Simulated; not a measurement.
# Ga2Pt2Mn2, a composed functional: a self-consistent calculation at fixed positions

Program: an electronic-structure code (development build), plane waves with its own PAW datasets. The cell matches entry 1523336 of the Crystallography Open Database, at 1.018 times its volume per atom.

## Input

Lengths are in Å, energies in eV and positions fractional. Keys for the starting density, mixing and convergence are left out.

```yaml
crystal:
  lattice:
    - [4.353959, 0.0, 0.0]
    - [-2.176979, 3.770641, 0.0]
    - [0.0, 0.0, 5.609444]
  atoms:
    - { symbol: Ga, position: [0.3333, 0.6667, 0.75] }
    - { symbol: Ga, position: [0.6666, 0.3333, 0.25] }
    - { symbol: Pt, position: [0.3333, 0.6667, 0.25] }
    - { symbol: Pt, position: [0.6666, 0.3333, 0.75] }
    - { symbol: Mn, position: [0.0, 0.0, 0.0] }
    - { symbol: Mn, position: [0.0, 0.0, 0.5] }
kpoints:
  mp_grid: { grid: [3, 3, 2], shift: [0, 0, 0] }
magnetization:
  spin_polarized: false
scf:
  occupations: { method: fermi_dirac }
hamiltonian:
  pseudopotentials: { kind: paw }
  xc: { preset: r2scan0, exx: 0.192 }
basis:
  ecutwfc: 500
```

## Result

The hybrid ran on the mesh above. Its free energy and density were then corrected to a 5×5×3 mesh, by adding the change that an r2SCAN run showed between the two meshes.

- Free energy: -40449.1748 eV per cell, -6741.5291 eV per atom (its zero depends on the PAW datasets)
- Valence electrons: 92
- k-points at the start of the run: 8
- Spin: not polarised

Electrons near each atom are the smooth valence density's integral over a sphere (radii in Å: Ga 1.40, Pt 1.40, Mn 1.40). The spheres may overlap, only waves up to 11 Å⁻¹ are summed, and the values aren't ionic charges.

| Atom | Electrons |
|---|---|
| Ga 1 | 12.26 |
| Ga 2 | 12.26 |
| Pt 3 | 17.16 |
| Pt 4 | 17.16 |
| Mn 5 | 14.17 |
| Mn 6 | 14.17 |

Long-wave Fourier components of the smooth valence density, as its integral over the cell times exp(-iG·r), in electrons:

| h k l | d, Å | Re | Im |
|---|---|---|---|
| 0 1 0 | 3.771 | 0.35 | 0.00 |
| 1 0 0 | 3.771 | 0.34 | -0.01 |
| 1 -1 0 | 3.771 | 0.34 | -0.01 |
| 0 1 1 | 3.129 | 3.54 | 0.00 |
| 0 1 -1 | 3.129 | -3.54 | 0.00 |
| 1 0 1 | 3.129 | -3.54 | 0.00 |
| 1 0 -1 | 3.129 | 3.54 | 0.00 |
| 1 -1 1 | 3.129 | 3.54 | 0.00 |
| 1 -1 -1 | 3.129 | -3.54 | 0.00 |
| 0 0 2 | 2.805 | -18.1 | 0.00 |
| 0 1 2 | 2.250 | 31.9 | 0.00 |
| 0 1 -2 | 2.250 | 31.9 | 0.00 |
| 1 0 2 | 2.250 | 31.9 | 0.00 |
| 1 0 -2 | 2.250 | 31.9 | 0.00 |

This state isn't known to be the ground state.
